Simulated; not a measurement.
# H8Na2Ga2, a composed functional: a self-consistent calculation at fixed positions

Program: an electronic-structure code (development build), plane waves with its own PAW datasets. The cell is a slab in vacuum. It was generated, and needn't be a real material.

## Input

Lengths are in Å, energies in eV and positions fractional. Keys for the starting density, mixing and convergence are left out.

```yaml
crystal:
  lattice:
    - [7.253765, 0.0, 0.0]
    - [-0.037654, -4.907767, 0.0]
    - [0.0, 0.0, 20.32261291]
  atoms:
    - { symbol: H, position: [0.732373, 0.290071, 0.53998308] }
    - { symbol: H, position: [0.227234, 0.86442, 0.46103553] }
    - { symbol: H, position: [0.187397, 0.238182, 0.5543107] }
    - { symbol: H, position: [0.730871, 0.802847, 0.45663287] }
    - { symbol: H, position: [0.575537, 0.313837, 0.42438855] }
    - { symbol: H, position: [0.037039, 0.767942, 0.58068605] }
    - { symbol: H, position: [0.386519, 0.762166, 0.57090787] }
    - { symbol: H, position: [0.923346, 0.305352, 0.42523899] }
    - { symbol: Na, position: [0.739275, 0.690896, 0.5817467] }
    - { symbol: Na, position: [0.26125, 0.335466, 0.4182533] }
    - { symbol: Ga, position: [0.761607, 0.246588, 0.47025019] }
    - { symbol: Ga, position: [0.218036, 0.907399, 0.53761986] }
kpoints:
  mp_grid: { grid: [3, 4, 1], shift: [0.0, 0.0, 0.0] }
magnetization:
  spin_polarized: false
scf:
  occupations: { method: fermi_dirac }
  lower_state_search: "off"
hamiltonian:
  pseudopotentials: { kind: paw }
  xc: { exchange: r2scan, correlation: pbesol }
efield:
  axis: 3
  dipole_correction: true
basis:
  ecutwfc: 500
```

## Result

- Free energy: -10700.7048 eV per cell, -891.7254 eV per atom (its zero depends on the PAW datasets)
- Energy extrapolated to zero smearing: -10700.7048 eV per cell
- Valence electrons: 52
- k-points at the start of the run: 7
- Spin: not polarised

Electrons near each atom are the smooth valence density's integral over a sphere (radii in Å: H 0.66, Na 1.40, Ga 1.40). The spheres may overlap, only waves up to 11 Å⁻¹ are summed, and the values aren't ionic charges.

| Atom | Electrons |
|---|---|
| H 1 | 0.77 |
| H 2 | 0.70 |
| H 3 | 0.65 |
| H 4 | 0.57 |
| H 5 | 0.67 |
| H 6 | 0.67 |
| H 7 | 0.70 |
| H 8 | 0.72 |
| Na 9 | 8.16 |
| Na 10 | 8.12 |
| Ga 11 | 12.37 |
| Ga 12 | 12.40 |

Long-wave Fourier components of the smooth valence density, as the integral over the cell of the density times exp(-iG·r), in electrons:

| h k l | d, Å | Re | Im |
|---|---|---|---|
| 0 0 1 | 20.323 | -48.1 | 0.70 |
| 0 0 2 | 10.161 | 37.6 | -1.25 |
| 1 0 0 | 7.254 | 2.66 | 0.35 |
| 1 0 1 | 6.832 | -4.45 | 0.26 |
| 1 0 -1 | 6.832 | -0.78 | -1.20 |
| 0 0 3 | 6.774 | -23.0 | 1.53 |
| 1 0 2 | 5.904 | 4.78 | -0.49 |
| 1 0 -2 | 5.904 | 0.23 | 2.09 |
| 0 0 4 | 5.081 | 8.05 | -1.51 |
| 1 0 3 | 4.951 | -2.70 | 0.30 |
| 1 0 -3 | 4.951 | -1.92 | -2.86 |
| 0 1 0 | 4.908 | 3.13 | -4.36 |
| 0 1 1 | 4.771 | -14.5 | 7.13 |
| 0 1 -1 | 4.771 | 7.09 | 1.62 |

This state isn't known to be the ground state.
